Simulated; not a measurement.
# In6O18B6, r2SCAN: a self-consistent calculation at fixed positions

Program: an electronic-structure code (development build), plane waves with its own PAW datasets. The cell is a slab in vacuum. It was generated, and needn't be a real material.

## Input

Lengths are in Å, energies in eV and positions fractional. Keys for the starting density, mixing and convergence are left out.

```yaml
crystal:
  lattice:
    - [4.680063, 0.0, 0.0]
    - [2.330492, 5.182526, 0.0]
    - [0.0, 0.0, 28.05490991]
  atoms:
    - { symbol: In, position: [0.865734, 0.93037, 0.3416113] }
    - { symbol: In, position: [0.463906, 0.73019, 0.47965812] }
    - { symbol: In, position: [0.079378, 0.51784, 0.61600928] }
    - { symbol: In, position: [0.18663, 0.334267, 0.40922728] }
    - { symbol: In, position: [0.754392, 0.109962, 0.5476378] }
    - { symbol: In, position: [0.37015, 0.907044, 0.68897237] }
    - { symbol: O, position: [0.613334, 0.674137, 0.33785147] }
    - { symbol: O, position: [0.22113, 0.491067, 0.4746988] }
    - { symbol: O, position: [0.868946, 0.256776, 0.61208165] }
    - { symbol: O, position: [0.213843, 0.638952, 0.37340811] }
    - { symbol: O, position: [0.827509, 0.415809, 0.51084796] }
    - { symbol: O, position: [0.434488, 0.231455, 0.65493395] }
    - { symbol: O, position: [0.663743, 0.565178, 0.41281129] }
    - { symbol: O, position: [0.319211, 0.368806, 0.54968753] }
    - { symbol: O, position: [0.928671, 0.156487, 0.69702273] }
    - { symbol: O, position: [0.094606, 0.178602, 0.34307975] }
    - { symbol: O, position: [0.705333, 0.962176, 0.48151676] }
    - { symbol: O, position: [0.285636, 0.787383, 0.62328488] }
    - { symbol: O, position: [0.500156, 0.208966, 0.30608678] }
    - { symbol: O, position: [0.099265, 0.017641, 0.44229262] }
    - { symbol: O, position: [0.707889, 0.807334, 0.58012829] }
    - { symbol: O, position: [0.634322, 0.080005, 0.40535344] }
    - { symbol: O, position: [0.243402, 0.876489, 0.54155688] }
    - { symbol: O, position: [0.876567, 0.673498, 0.68383642] }
    - { symbol: B, position: [0.518683, 0.626358, 0.37576372] }
    - { symbol: B, position: [0.124115, 0.425907, 0.52203272] }
    - { symbol: B, position: [0.709029, 0.22528, 0.65338442] }
    - { symbol: B, position: [0.173709, 0.229617, 0.30297727] }
    - { symbol: B, position: [0.802835, 0.024043, 0.44591276] }
    - { symbol: B, position: [0.42541, 0.842052, 0.58048717] }
kpoints:
  mp_grid: { grid: [4, 4, 1], shift: [0.0, 0.0, 0.0] }
magnetization:
  spin_polarized: false
scf:
  occupations: { method: fermi_dirac }
  lower_state_search: "off"
hamiltonian:
  pseudopotentials: { kind: paw }
  xc: r2scan
efield:
  axis: 3
  dipole_correction: true
  amplitude: 0.051
basis:
  ecutwfc: 500
```

## Result

- Free energy: -44848.5901 eV per cell, -1494.9530 eV per atom (its zero depends on the PAW datasets)
- Energy extrapolated to zero smearing: -44848.5236 eV per cell
- Valence electrons: 204
- k-points at the start of the run: 10
- Spin: not polarised

Electrons near each atom are the smooth valence density's integral over a sphere (radii in Å: In 1.40, O 0.95, B 1.15). The spheres may overlap, only waves up to 11 Å⁻¹ are summed, and the values aren't ionic charges.

| Atom | Electrons |
|---|---|
| In 1 | 11.74 |
| In 2 | 11.94 |
| In 3 | 11.75 |
| In 4 | 11.77 |
| In 5 | 11.94 |
| In 6 | 11.55 |
| O 7 | 6.02 |
| O 8 | 5.91 |
| O 9 | 5.92 |
| O 10 | 5.99 |
| O 11 | 5.90 |
| O 12 | 6.03 |
| O 13 | 6.12 |
| O 14 | 6.25 |
| O 15 | 5.73 |
| O 16 | 6.02 |
| O 17 | 6.17 |
| O 18 | 5.91 |
| O 19 | 5.73 |
| O 20 | 5.96 |
| O 21 | 6.11 |
| O 22 | 6.04 |
| O 23 | 6.02 |
| O 24 | 5.52 |
| B 25 | 6.89 |
| B 26 | 5.93 |
| B 27 | 5.03 |
| B 28 | 4.29 |
| B 29 | 6.35 |
| B 30 | 5.76 |

Long-wave Fourier components of the smooth valence density, as the integral over the cell of the density times exp(-iG·r), in electrons:

| h k l | d, Å | Re | Im |
|---|---|---|---|
| 0 0 1 | 28.055 | -150 | 3.93 |
| 0 0 2 | 14.027 | 38.6 | -0.74 |
| 0 0 3 | 9.352 | 34.4 | -5.22 |
| 0 0 4 | 7.014 | -29.9 | 4.09 |
| 0 0 5 | 5.611 | -9.01 | 4.42 |
| 0 1 0 | 5.183 | 11.7 | -0.46 |
| 0 1 1 | 5.096 | -7.78 | 0.19 |
| 0 1 -1 | 5.096 | 0.32 | -2.33 |
| 0 1 2 | 4.861 | -7.69 | 3.35 |
| 0 1 -2 | 4.861 | -10.4 | 2.72 |
| 0 0 6 | 4.676 | 23.2 | -9.10 |
| 0 1 3 | 4.533 | 12.5 | -3.81 |
| 0 1 -3 | 4.533 | 3.77 | -0.68 |
| 1 0 0 | 4.268 | 0.62 | -2.45 |

This state isn't known to be the ground state.
